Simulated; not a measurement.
# S8Tl4Au2P2, r2SCAN: a self-consistent calculation at fixed positions

Program: an electronic-structure code (development build), plane waves with its own PAW datasets. The cell is strained, with displaced atoms. It was generated, and needn't be a real material.

## Input

Lengths are in Å, energies in eV and positions fractional. Keys for the starting density, mixing and convergence are left out.

```yaml
crystal:
  lattice:
    - [6.53088, 0.005979, -0.023093]
    - [0.006173, 6.749112, 0.044716]
    - [-0.655305, 0.060931, 9.243652]
  atoms:
    - { symbol: S, position: [0.902355, 0.480655, 0.253633] }
    - { symbol: S, position: [0.097061, 0.988761, 0.763334] }
    - { symbol: S, position: [0.104609, 0.509604, 0.771354] }
    - { symbol: S, position: [0.874745, 0.014876, 0.242601] }
    - { symbol: Tl, position: [0.409771, 0.270902, 0.144661] }
    - { symbol: Tl, position: [0.573433, 0.735557, 0.84407] }
    - { symbol: S, position: [0.291687, 0.228592, 0.504695] }
    - { symbol: S, position: [0.698414, 0.745097, 0.480902] }
    - { symbol: Au, position: [0.980581, 0.500244, 0.012878] }
    - { symbol: Au, position: [0.007969, 0.990666, 0.005896] }
    - { symbol: P, position: [0.261219, 0.241572, 0.708471] }
    - { symbol: P, position: [0.711445, 0.744979, 0.269146] }
    - { symbol: Tl, position: [0.794015, 0.244569, 0.534076] }
    - { symbol: Tl, position: [0.215417, 0.746283, 0.450685] }
    - { symbol: S, position: [0.567057, 0.246612, 0.836426] }
    - { symbol: S, position: [0.434433, 0.761096, 0.149833] }
kpoints:
  mp_grid: { grid: [3, 3, 2], shift: [0.5, 0.5, 0.5] }
magnetization:
  spin_polarized: false
scf:
  occupations: { method: cold, width: 0.1767 }
  lower_state_search: "off"
hamiltonian:
  pseudopotentials: { kind: paw }
  xc: r2scan
basis:
  ecutwfc: 500
```

## Result

- Free energy: -80932.2328 eV per cell, -5058.2646 eV per atom (its zero depends on the PAW datasets)
- Energy extrapolated to zero smearing: -80932.2328 eV per cell
- Valence electrons: 148
- k-points at the start of the run: 9
- Spin: not polarised

Electrons near each atom are the smooth valence density's integral over a sphere (radii in Å: S 1.32, Tl 1.40, Au 1.40, P 1.39). The spheres may overlap, only waves up to 11 Å⁻¹ are summed, and the values aren't ionic charges.

| Atom | Electrons |
|---|---|
| S 1 | 5.41 |
| S 2 | 5.46 |
| S 3 | 5.35 |
| S 4 | 5.40 |
| Tl 5 | 11.12 |
| Tl 6 | 11.12 |
| S 7 | 5.55 |
| S 8 | 5.51 |
| Au 9 | 17.85 |
| Au 10 | 17.82 |
| P 11 | 5.34 |
| P 12 | 5.42 |
| Tl 13 | 11.16 |
| Tl 14 | 11.15 |
| S 15 | 5.23 |
| S 16 | 5.40 |

Long-wave Fourier components of the smooth valence density, as the integral over the cell of the density times exp(-iG·r), in electrons:

| h k l | d, Å | Re | Im |
|---|---|---|---|
| 0 0 1 | 9.241 | 21.5 | -3.08 |
| 0 1 0 | 6.749 | -1.27 | 0.69 |
| 1 0 0 | 6.513 | 22.4 | 0.46 |
| 1 0 -1 | 5.520 | 13.3 | 2.06 |
| 0 1 1 | 5.485 | 0.97 | 2.74 |
| 0 1 -1 | 5.416 | -4.18 | 0.15 |
| 1 0 1 | 5.147 | 17.7 | -1.74 |
| 1 1 0 | 4.693 | 0.74 | -3.25 |
| 1 -1 0 | 4.680 | 1.56 | -0.88 |
| 0 0 2 | 4.620 | 23.8 | -1.10 |
| 1 -1 -1 | 4.285 | 17.8 | -4.79 |
| 1 1 -1 | 4.261 | -17.7 | -1.19 |
| 1 1 1 | 4.111 | -3.95 | 0.75 |
| 1 -1 1 | 4.074 | 7.91 | -2.19 |

This state isn't known to be the ground state.
